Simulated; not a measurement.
# Au3Pb2P4, PBE: a self-consistent calculation at fixed positions

Program: an electronic-structure code (development build), plane waves with its own PAW datasets. The cell is a crystal's, with a point defect. It was generated, and needn't be a real material.

## Input

Lengths are in Å, energies in eV and positions fractional. Keys for the starting density, mixing and convergence are left out.

```yaml
crystal:
  lattice:
    - [3.262936, 0.006114, 0.012945]
    - [1.620727, -5.740265, 0.005215]
    - [-0.044872, -0.002481, -11.406129]
  atoms:
    - { symbol: Au, position: [0.810226, 0.414198, 0.254806] }
    - { symbol: Au, position: [0.043704, 0.977819, 0.020774] }
    - { symbol: Au, position: [0.045461, 0.01708, 0.508131] }
    - { symbol: Pb, position: [0.504259, 0.052266, 0.745814] }
    - { symbol: Pb, position: [0.567524, 0.934035, 0.2478] }
    - { symbol: P, position: [0.216787, 0.614395, 0.962081] }
    - { symbol: P, position: [0.745134, 0.392393, 0.471796] }
    - { symbol: P, position: [0.711294, 0.414919, 0.035349] }
    - { symbol: P, position: [0.192513, 0.552717, 0.551163] }
kpoints:
  mp_grid: { grid: [6, 3, 2], shift: [0.0, 0.0, 0.5] }
magnetization:
  spin_polarized: false
scf:
  occupations: { method: fermi_dirac }
  lower_state_search: "off"
hamiltonian:
  pseudopotentials: { kind: paw }
  xc: pbe
total_charge: -1
basis:
  ecutwfc: 420
```

## Result

- Free energy: -66271.6123 eV per cell, -7363.5125 eV per atom (its zero depends on the PAW datasets)
- Energy extrapolated to zero smearing: -66271.5521 eV per cell
- Valence electrons: 106
- k-points at the start of the run: 18
- Spin: not polarised

Electrons near each atom are the smooth valence density's integral over a sphere (radii in Å: Au 1.40, Pb 1.40, P 1.39). The spheres may overlap, only waves up to 11 Å⁻¹ are summed, and the values aren't ionic charges.

| Atom | Electrons |
|---|---|
| Au 1 | 17.88 |
| Au 2 | 18.03 |
| Au 3 | 17.95 |
| Pb 4 | 11.95 |
| Pb 5 | 12.02 |
| P 6 | 5.23 |
| P 7 | 5.35 |
| P 8 | 5.02 |
| P 9 | 4.92 |

Long-wave Fourier components of the smooth valence density, as its integral over the cell times exp(-iG·r), in electrons:

| h k l | d, Å | Re | Im |
|---|---|---|---|
| 0 0 1 | 11.406 | -0.78 | -19.0 |
| 0 1 0 | 5.743 | 27.4 | -7.55 |
| 0 0 2 | 5.703 | 6.15 | -6.67 |
| 0 1 1 | 5.130 | -1.11 | 18.1 |
| 0 1 -1 | 5.129 | 1.91 | -6.31 |
| 0 1 2 | 4.048 | 14.7 | 0.75 |
| 0 1 -2 | 4.046 | 13.8 | 12.1 |
| 0 0 3 | 3.802 | 1.03 | 11.7 |
| 0 1 3 | 3.171 | -2.65 | -11.3 |
| 0 1 -3 | 3.170 | -0.49 | 17.0 |
| 1 0 0 | 3.142 | 13.6 | 8.00 |
| 1 1 0 | 3.136 | 13.7 | -14.6 |
| 1 0 -1 | 3.035 | -16.1 | 5.09 |
| 1 1 -1 | 3.029 | 17.4 | 5.73 |

This state isn't known to be the ground state.
